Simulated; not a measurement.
# Cu2Si2Eu2, LDA: a self-consistent calculation at fixed positions

Program: an electronic-structure code (development build), plane waves with its own PAW datasets. The cell is a known structure type with other elements put in, then strained and with its atoms displaced. It was generated, and needn't be a real material.

## Input

Lengths are in Å, energies in eV and positions fractional. Keys for the starting density, mixing and convergence are left out.

```yaml
crystal:
  lattice:
    - [2.128717, 3.619397, 0.011343]
    - [-2.198344, 3.659596, 0.043634]
    - [-0.057759, 0.056775, 7.563951]
  atoms:
    - { symbol: Cu, position: [0.299896, 0.328783, 0.212365] }
    - { symbol: Cu, position: [0.68346, 0.661953, 0.758115] }
    - { symbol: Si, position: [0.305459, 0.381396, 0.761214] }
    - { symbol: Si, position: [0.696264, 0.622752, 0.259378] }
    - { symbol: Eu, position: [0.045178, 0.905623, 0.037465] }
    - { symbol: Eu, position: [0.961422, 0.01008, 0.51781] }
kpoints:
  mp_grid: { grid: [5, 5, 3], shift: [0.5, 0.0, 0.5] }
magnetization:
  spin_polarized: false
scf:
  occupations: { method: methfessel_paxton, width: 0.0937 }
  lower_state_search: "off"
hamiltonian:
  pseudopotentials: { kind: paw }
  xc: lda
basis:
  ecutwfc: 420
```

## Result

- Free energy: -31448.9779 eV per cell, -5241.4963 eV per atom (its zero depends on the PAW datasets)
- Energy extrapolated to zero smearing: -31448.9464 eV per cell
- Valence electrons: 80
- k-points at the start of the run: 38
- Spin: not polarised

Electrons near each atom are the smooth valence density's integral over a sphere (radii in Å: Cu 1.40, Si 1.40, Eu 1.40). The spheres may overlap, only waves up to 11 Å⁻¹ are summed, and the values aren't ionic charges.

| Atom | Electrons |
|---|---|
| Cu 1 | 18.82 |
| Cu 2 | 18.70 |
| Si 3 | 3.36 |
| Si 4 | 3.44 |
| Eu 5 | 14.91 |
| Eu 6 | 14.75 |

Long-wave Fourier components of the smooth valence density, as the integral over the cell of the density times exp(-iG·r), in electrons:

| h k l | d, Å | Re | Im |
|---|---|---|---|
| 0 0 1 | 7.563 | 4.90 | -1.38 |
| 0 0 2 | 3.781 | -12.2 | -13.0 |
| 0 1 0 | 3.750 | 2.27 | 5.32 |
| 1 0 0 | 3.688 | 9.40 | -1.04 |
| 1 1 0 | 3.639 | 0.55 | 3.87 |
| 0 1 1 | 3.387 | -26.7 | 1.97 |
| 0 1 -1 | 3.332 | 18.5 | 5.62 |
| 1 0 -1 | 3.322 | 24.5 | -5.39 |
| 1 0 1 | 3.308 | -27.9 | -11.1 |
| 1 1 1 | 3.298 | 17.7 | 3.88 |
| 1 1 -1 | 3.260 | -24.5 | 2.80 |
| 0 1 2 | 2.690 | 24.2 | -0.26 |
| 1 0 -2 | 2.647 | 32.8 | 3.22 |
| 1 1 2 | 2.642 | 39.0 | 4.12 |

This state isn't known to be the ground state. Spin polarisation was switched off, and a magnetic state may lie much lower.
